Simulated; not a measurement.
# Se5Sc5, a composed functional: a self-consistent calculation at fixed positions

Program: an electronic-structure code (development build), plane waves with its own PAW datasets. The cell is a slab in vacuum. It was generated, and needn't be a real material.

## Input

Lengths are in Å, energies in eV and positions fractional. Keys for the starting density, mixing and convergence are left out.

```yaml
crystal:
  lattice:
    - [3.680217, 0.0, 0.0]
    - [1.825886, -3.230201, 0.0]
    - [0.0, 0.0, 30.66820787]
  atoms:
    - { symbol: Se, position: [0.576638, 0.576145, 0.27715998] }
    - { symbol: Se, position: [0.909924, 0.954363, 0.38641589] }
    - { symbol: Se, position: [0.277497, 0.244322, 0.47710167] }
    - { symbol: Se, position: [0.597211, 0.599841, 0.57917107] }
    - { symbol: Se, position: [0.889103, 0.995804, 0.68398864] }
    - { symbol: Sc, position: [0.269206, 0.229105, 0.33177824] }
    - { symbol: Sc, position: [0.630436, 0.605356, 0.43536949] }
    - { symbol: Sc, position: [0.945761, 0.875646, 0.53590463] }
    - { symbol: Sc, position: [0.247066, 0.282507, 0.62601875] }
    - { symbol: Sc, position: [0.58543, 0.618782, 0.72284002] }
kpoints:
  mp_grid: { grid: [6, 6, 1], shift: [0.5, 0.0, 0.0] }
magnetization:
  spin_polarized: false
scf:
  occupations: { method: fermi_dirac }
  lower_state_search: "off"
hamiltonian:
  pseudopotentials: { kind: paw }
  xc: { exchange: r2scan, correlation: pbesol }
efield:
  axis: 3
  dipole_correction: true
  amplitude: -0.122
basis:
  ecutwfc: 500
```

## Result

- Free energy: -38155.2302 eV per cell, -3815.5230 eV per atom (its zero depends on the PAW datasets)
- Energy extrapolated to zero smearing: -38155.1486 eV per cell
- Valence electrons: 135
- k-points at the start of the run: 18
- Spin: not polarised

Electrons near each atom are the smooth valence density's integral over a sphere (radii in Å: Se 1.40, Sc 1.40). The spheres may overlap, only waves up to 11 Å⁻¹ are summed, and the values aren't ionic charges.

| Atom | Electrons |
|---|---|
| Se 1 | 15.05 |
| Se 2 | 15.47 |
| Se 3 | 15.54 |
| Se 4 | 15.65 |
| Se 5 | 15.56 |
| Sc 6 | 9.52 |
| Sc 7 | 9.96 |
| Sc 8 | 9.81 |
| Sc 9 | 9.74 |
| Sc 10 | 9.74 |

Long-wave Fourier components of the smooth valence density, as the integral over the cell of the density times exp(-iG·r), in electrons:

| h k l | d, Å | Re | Im |
|---|---|---|---|
| 0 0 1 | 30.668 | -86.5 | 0.92 |
| 0 0 2 | 15.334 | 1.65 | -1.55 |
| 0 0 3 | 10.223 | 26.4 | -0.24 |
| 0 0 4 | 7.667 | 1.27 | 4.02 |
| 0 0 5 | 6.134 | -15.4 | -4.09 |
| 0 0 6 | 5.111 | -6.98 | -1.83 |
| 0 0 7 | 4.381 | 23.2 | 4.71 |
| 0 0 8 | 3.833 | -7.21 | 4.59 |
| 0 0 9 | 3.408 | -13.0 | -18.9 |
| 0 1 0 | 3.230 | -2.48 | 4.19 |
| 0 1 1 | 3.212 | -4.45 | 6.00 |
| 0 1 -1 | 3.212 | 0.80 | -4.79 |
| 1 0 0 | 3.204 | -7.63 | 11.2 |
| 1 1 0 | 3.192 | 7.07 | -8.17 |

This state isn't known to be the ground state.
